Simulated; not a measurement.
# PrMn2Si2, BLYP: a self-consistent calculation at fixed positions

Program: an electronic-structure code (development build), plane waves with its own PAW datasets. The cell is strained, with displaced atoms. It was generated, and needn't be a real material.

## Input

Lengths are in Å, energies in eV and positions fractional. Keys for the starting density, mixing and convergence are left out.

```yaml
crystal:
  lattice:
    - [-0.073011, 4.05982, 0.008288]
    - [4.119298, -0.073011, -0.023688]
    - [2.054238, 1.982525, -5.41951]
  atoms:
    - { symbol: Pr, position: [0.933362, 0.006527, 0.955525] }
    - { symbol: Mn, position: [0.743, 0.185364, 0.541061] }
    - { symbol: Mn, position: [0.21775, 0.8012, 0.523733] }
    - { symbol: Si, position: [0.373016, 0.358817, 0.242735] }
    - { symbol: Si, position: [0.575272, 0.528409, 0.840213] }
kpoints:
  mp_grid: { grid: [5, 5, 4], shift: [0.0, 0.5, 0.0] }
magnetization:
  spin_polarized: false
scf:
  occupations: { method: cold, width: 0.0775 }
  lower_state_search: "off"
hamiltonian:
  pseudopotentials: { kind: paw }
  xc: blyp
basis:
  ecutwfc: 420
```

## Result

- Free energy: -16044.3410 eV per cell, -3208.8682 eV per atom (its zero depends on the PAW datasets)
- Energy extrapolated to zero smearing: -16044.3382 eV per cell
- Valence electrons: 51
- k-points at the start of the run: 51
- Spin: not polarised

Electrons near each atom are the smooth valence density's integral over a sphere (radii in Å: Pr 1.40, Mn 1.40, Si 1.40). The spheres may overlap, only waves up to 11 Å⁻¹ are summed, and the values aren't ionic charges.

| Atom | Electrons |
|---|---|
| Pr 1 | 10.58 |
| Mn 2 | 14.51 |
| Mn 3 | 14.52 |
| Si 4 | 3.66 |
| Si 5 | 3.74 |

Long-wave Fourier components of the smooth valence density, as its integral over the cell times exp(-iG·r), in electrons:

| h k l | d, Å | Re | Im |
|---|---|---|---|
| 0 0 1 | 5.412 | -15.0 | 7.66 |
| 0 1 1 | 3.863 | -2.68 | 2.71 |
| 0 1 0 | 3.834 | 13.0 | -1.11 |
| 1 0 0 | 3.804 | 5.71 | 2.83 |
| 1 0 1 | 3.795 | -0.52 | 5.42 |
| 1 -1 0 | 2.943 | -11.6 | 0.46 |
| 1 1 1 | 2.840 | -13.7 | 4.46 |
| 0 1 2 | 2.729 | 9.46 | 0.51 |
| 0 0 2 | 2.706 | 20.5 | -4.38 |
| 1 0 -1 | 2.701 | 4.67 | 0.70 |
| 0 1 -1 | 2.698 | -3.05 | -3.24 |
| 1 0 2 | 2.691 | 6.49 | 2.71 |
| 1 -1 -1 | 2.597 | 21.4 | 5.75 |
| 1 -1 1 | 2.574 | 19.9 | 0.65 |

This state isn't known to be the ground state.
